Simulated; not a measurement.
# OHg, a composed functional: a self-consistent calculation at fixed positions

Program: an electronic-structure code (development build), plane waves with its own PAW datasets. The system is an isolated atom, molecule or cluster in a periodic box.

## Input

Lengths are in Å, energies in eV and positions fractional. Keys for the starting density, mixing and convergence are left out.

```yaml
crystal:
  lattice:
    - [8.615017, 0.0, 0.0]
    - [0.0, 12.307996, 0.0]
    - [0.0, 0.0, 12.461161]
  atoms:
    - { symbol: O, position: [0.45104, 0.781641, 0.949308] }
    - { symbol: Hg, position: [0.452644, 0.965432, 0.901273] }
kpoints:
  mp_grid: { grid: [1, 1, 1], shift: [0.0, 0.0, 0.0] }
magnetization:
  spin_polarized: false
scf:
  occupations: { method: fermi_dirac, width: 0.0895 }
  lower_state_search: "off"
hamiltonian:
  pseudopotentials: { kind: paw }
  xc: { exchange: pbe, correlation: pbe }
basis:
  ecutwfc: 420
```

## Result

- Free energy: -14375.1156 eV per cell, -7187.5578 eV per atom (its zero depends on the PAW datasets)
- Energy extrapolated to zero smearing: -14374.9923 eV per cell
- Valence electrons: 26
- k-points at the start of the run: 1
- Spin: not polarised

Electrons near each atom are the smooth valence density's integral over a sphere (radii in Å: O 0.95, Hg 1.40). The spheres may overlap, only waves up to 11 Å⁻¹ are summed, and the values aren't ionic charges.

| Atom | Electrons |
|---|---|
| O 1 | 5.20 |
| Hg 2 | 18.35 |

Long-wave Fourier components of the smooth valence density, as its integral over the cell times exp(-iG·r), in electrons:

| h k l | d, Å | Re | Im |
|---|---|---|---|
| 0 0 1 | 12.461 | 21.4 | 13.0 |
| 0 1 0 | 12.308 | 19.8 | 10.2 |
| 0 1 1 | 8.757 | 11.7 | 19.8 |
| 0 1 -1 | 8.757 | 20.0 | -2.00 |
| 1 0 0 | 8.615 | -23.4 | -7.25 |
| 1 0 1 | 7.086 | -15.7 | -17.7 |
| 1 0 -1 | 7.086 | -22.9 | 5.76 |
| 1 1 0 | 7.058 | -15.0 | -14.7 |
| 1 -1 0 | 7.058 | -20.8 | 3.70 |
| 0 0 2 | 6.231 | 10.3 | 20.0 |
| 0 2 0 | 6.154 | 10.5 | 9.59 |
| 1 1 1 | 6.141 | -5.00 | -21.1 |
| 1 1 -1 | 6.141 | -18.6 | -3.78 |
| 1 -1 1 | 6.141 | -17.6 | -7.36 |

This state isn't known to be the ground state.
